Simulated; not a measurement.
# YbI2Si2, a composed functional +U: a self-consistent calculation at fixed positions

Program: an electronic-structure code (development build), plane waves with its own PAW datasets. The cell is a known structure type with other elements put in, at an estimated volume. It was generated, and needn't be a real material.

## Input

Lengths are in Å, energies in eV and positions fractional. Keys for the starting density, mixing and convergence are left out.

```yaml
crystal:
  lattice:
    - [0.0, 4.94121827, 0.0]
    - [4.94121827, 0.0, 0.0]
    - [2.47060913, 2.47060913, -5.95586826]
  atoms:
    - { symbol: Yb, position: [0.0, 0.0, 0.0] }
    - { symbol: I, position: [0.75, 0.25, 0.5] }
    - { symbol: I, position: [0.25, 0.75, 0.5] }
    - { symbol: Si, position: [0.375, 0.375, 0.25] }
    - { symbol: Si, position: [0.625, 0.625, 0.75] }
kpoints:
  mp_grid: { grid: [4, 4, 3], shift: [0.5, 0.5, 0.0] }
magnetization:
  spin_polarized: false
scf:
  occupations: { method: cold, width: 0.0173 }
hamiltonian:
  pseudopotentials: { kind: paw }
  xc: { exchange: r2scan, correlation: pbe }
  hubbard:
    projectors: atomic
    sites: [{ species: Yb, l: f, u: 6.77, j: 0.64 }]
basis:
  ecutwfc: 500
```

## Result

- Free energy: -30132.7875 eV per cell, -6026.5575 eV per atom (its zero depends on the PAW datasets)
- Energy extrapolated to zero smearing: -30132.7875 eV per cell
- Valence electrons: 66
- k-points at the start of the run: 16
- Spin: not polarised

Electrons near each atom are the smooth valence density's integral over a sphere (radii in Å: Yb 1.40, I 1.40, Si 1.40). The spheres may overlap, only waves up to 11 Å⁻¹ are summed, and the values aren't ionic charges.

| Atom | Electrons |
|---|---|
| Yb 1 | 21.92 |
| I 2 | 15.13 |
| I 3 | 15.13 |
| Si 4 | 2.91 |
| Si 5 | 2.91 |

Eigenvalues of the Hubbard occupation matrices (for one spin):

- Yb 1 4f: 1.00 1.00 1.00 1.00 1.00 1.00 1.00

Long-wave Fourier components of the smooth valence density, as its integral over the cell times exp(-iG·r), in electrons:

| h k l | d, Å | Re | Im |
|---|---|---|---|
| 0 0 1 | 5.956 | -7.87 | 0.00 |
| 0 1 0 | 4.564 | 16.5 | 0.00 |
| 1 0 0 | 4.564 | 16.5 | 0.00 |
| 0 1 1 | 4.564 | 16.5 | 0.00 |
| 1 0 1 | 4.564 | 16.5 | 0.00 |
| 1 -1 0 | 3.494 | -1.97 | 0.00 |
| 1 1 1 | 3.494 | -2.04 | 0.00 |
| 0 1 2 | 3.095 | 18.3 | 0.00 |
| 0 1 -1 | 3.095 | 18.3 | 0.00 |
| 1 0 2 | 3.095 | 18.3 | 0.00 |
| 1 0 -1 | 3.095 | 18.3 | 0.00 |
| 1 1 2 | 3.014 | 36.8 | 0.00 |
| 1 -1 1 | 3.014 | 36.8 | 0.00 |
| 1 -1 -1 | 3.014 | 36.8 | 0.00 |

This state isn't known to be the ground state.
